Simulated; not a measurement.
# CrO2H, a composed functional: a self-consistent calculation at fixed positions

Program: an electronic-structure code (development build), plane waves with its own PAW datasets. The cell matches entry 9012135 of the Crystallography Open Database, at 1.025 times its volume per atom.

## Input

Lengths are in Å, energies in eV and positions fractional. Keys for the starting density, mixing and convergence are left out.

```yaml
crystal:
  lattice:
    - [1.50195978, 0.86715363, 4.49395037]
    - [-1.50195978, 0.86715363, 4.49395037]
    - [0.0, -1.73431734, 4.49395037]
  atoms:
    - { symbol: Cr, position: [0.0, 0.0, 0.0], spin: 3.0 }
    - { symbol: O, position: [0.6075, 0.6075, 0.6075] }
    - { symbol: O, position: [0.4246, 0.4246, 0.4246] }
    - { symbol: H, position: [0.4903, 0.4903, 0.4903] }
kpoints:
  mp_grid: { grid: [4, 4, 4], shift: [0, 0, 0] }
magnetization:
  spin_polarized: true
scf:
  occupations: { method: fermi_dirac }
hamiltonian:
  pseudopotentials: { kind: paw }
  xc: { exchange: pbesol, correlation: pbesol, exx: { coeff: 0.076 } }
basis:
  ecutwfc: 420
```

## Result

The hybrid ran on the mesh above. Its free energy and density were then corrected to a 7×7×7 mesh, by adding the change that a PBEsol run showed between the two meshes.

- Free energy: -4490.9231 eV per cell, -1122.7308 eV per atom (its zero depends on the PAW datasets)
- Valence electrons: 27
- k-points at the start of the run: 13
- Spin: collinear
- Total spin moment of the cell: about 3.0 μB

Electrons near each atom are the smooth valence density's integral over a sphere (radii in Å: Cr 1.40, O 0.95, H 0.66). The spheres may overlap, only waves up to 11 Å⁻¹ are summed, and the values aren't ionic charges. The spin moments are the program's own, from other spheres that don't overlap.

| Atom | Electrons | Spin moment, μB |
|---|---|---|
| Cr 1 | 14.07 | 2.36 |
| O 2 | 5.80 | 0.01 |
| O 3 | 5.95 | 0.01 |
| H 4 | 1.31 | 0.00 |

Long-wave Fourier components of the smooth valence density, as the integral over the cell of the density times exp(-iG·r), in electrons:

| h k l | d, Å | Re | Im |
|---|---|---|---|
| 1 1 1 | 4.494 | 12.1 | -0.65 |
| 0 1 0 | 2.554 | 1.19 | 0.66 |
| 1 0 0 | 2.554 | 1.19 | 0.66 |
| 0 0 1 | 2.554 | 1.19 | 0.66 |
| 0 1 1 | 2.427 | 11.4 | -0.58 |
| 1 1 0 | 2.427 | 11.4 | -0.58 |
| 1 0 1 | 2.427 | 11.4 | -0.58 |
| 2 2 2 | 2.247 | 2.24 | 3.99 |
| 1 2 1 | 2.059 | 3.34 | 1.79 |
| 2 1 1 | 2.059 | 3.34 | 1.79 |
| 1 1 2 | 2.059 | 3.34 | 1.79 |
| 1 2 2 | 1.872 | 10.5 | -2.70 |
| 2 2 1 | 1.872 | 10.5 | -2.70 |
| 2 1 2 | 1.872 | 10.5 | -2.70 |

This state isn't known to be the ground state. The atoms' spin moments are those before the correction to the finer mesh. A hybrid can settle in a wrong state on a partly filled d or f shell, so these values are doubtful.
